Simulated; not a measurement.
# Nd4Pb2Zn10, PBE: a self-consistent calculation at fixed positions

Program: an electronic-structure code (development build), plane waves with its own PAW datasets. The cell matches entry 4335669 of the Crystallography Open Database, at 1.004 times its volume per atom.

## Input

Lengths are in Å, energies in eV and positions fractional. Keys for the starting density, mixing and convergence are left out.

```yaml
crystal:
  lattice:
    - [4.465125, 0.0, 0.0]
    - [2.232562, -8.321669, 0.0]
    - [0.0, 0.0, -9.130406]
  atoms:
    - { symbol: Nd, position: [0.79623, 0.40754, 0.75] }
    - { symbol: Nd, position: [0.20377, 0.59246, 0.25] }
    - { symbol: Nd, position: [0.0, 0.0, 0.0] }
    - { symbol: Nd, position: [0.0, 0.0, 0.5] }
    - { symbol: Pb, position: [0.44645, 0.1071, 0.75] }
    - { symbol: Pb, position: [0.55355, 0.8929, 0.25] }
    - { symbol: Zn, position: [0.18524, 0.62952, 0.89111] }
    - { symbol: Zn, position: [0.81476, 0.37048, 0.39111] }
    - { symbol: Zn, position: [0.81476, 0.37048, 0.10889] }
    - { symbol: Zn, position: [0.18524, 0.62952, 0.60889] }
    - { symbol: Zn, position: [0.34238, 0.31524, 0.98427] }
    - { symbol: Zn, position: [0.65762, 0.68476, 0.48427] }
    - { symbol: Zn, position: [0.65762, 0.68476, 0.01573] }
    - { symbol: Zn, position: [0.34238, 0.31524, 0.51573] }
    - { symbol: Zn, position: [0.60771, 0.78458, 0.75] }
    - { symbol: Zn, position: [0.39229, 0.21542, 0.25] }
kpoints:
  mp_grid: { grid: [4, 2, 2], shift: [0.0, 0.0, 0.0] }
magnetization:
  spin_polarized: false
scf:
  occupations: { method: fermi_dirac }
  lower_state_search: "off"
hamiltonian:
  pseudopotentials: { kind: paw }
  xc: pbe
basis:
  ecutwfc: 420
```

## Result

- Free energy: -86326.2556 eV per cell, -5395.3910 eV per atom (its zero depends on the PAW datasets)
- Energy extrapolated to zero smearing: -86324.9596 eV per cell
- Valence electrons: 204
- k-points at the start of the run: 12
- Spin: not polarised

Electrons near each atom are the smooth valence density's integral over a sphere (radii in Å: Nd 1.40, Pb 1.40, Zn 1.40). The spheres may overlap, only waves up to 11 Å⁻¹ are summed, and the values aren't ionic charges.

| Atom | Electrons |
|---|---|
| Nd 1 | 11.56 |
| Nd 2 | 11.56 |
| Nd 3 | 11.47 |
| Nd 4 | 11.47 |
| Pb 5 | 12.27 |
| Pb 6 | 12.27 |
| Zn 7 | 11.35 |
| Zn 8 | 11.35 |
| Zn 9 | 11.35 |
| Zn 10 | 11.35 |
| Zn 11 | 11.38 |
| Zn 12 | 11.38 |
| Zn 13 | 11.38 |
| Zn 14 | 11.38 |
| Zn 15 | 11.25 |
| Zn 16 | 11.25 |

Long-wave Fourier components of the smooth valence density, as its integral over the cell times exp(-iG·r), in electrons:

| h k l | d, Å | Re | Im |
|---|---|---|---|
| 0 1 0 | 8.322 | -20.5 | 0.00 |
| 0 1 1 | 6.150 | -10.0 | 0.00 |
| 0 1 -1 | 6.150 | 10.0 | 0.00 |
| 0 0 2 | 4.565 | 6.68 | 0.00 |
| 1 1 0 | 4.313 | -16.6 | 0.00 |
| 1 0 0 | 4.313 | -16.6 | 0.00 |
| 0 2 0 | 4.161 | -17.1 | 0.00 |
| 0 1 2 | 4.003 | -7.47 | 0.00 |
| 0 1 -2 | 4.003 | -7.47 | 0.00 |
| 1 0 1 | 3.900 | 3.21 | 0.00 |
| 1 0 -1 | 3.900 | -3.21 | 0.00 |
| 1 1 1 | 3.900 | -3.21 | 0.00 |
| 1 1 -1 | 3.900 | 3.21 | 0.00 |
| 0 2 1 | 3.786 | 16.0 | 0.00 |

This state isn't known to be the ground state.
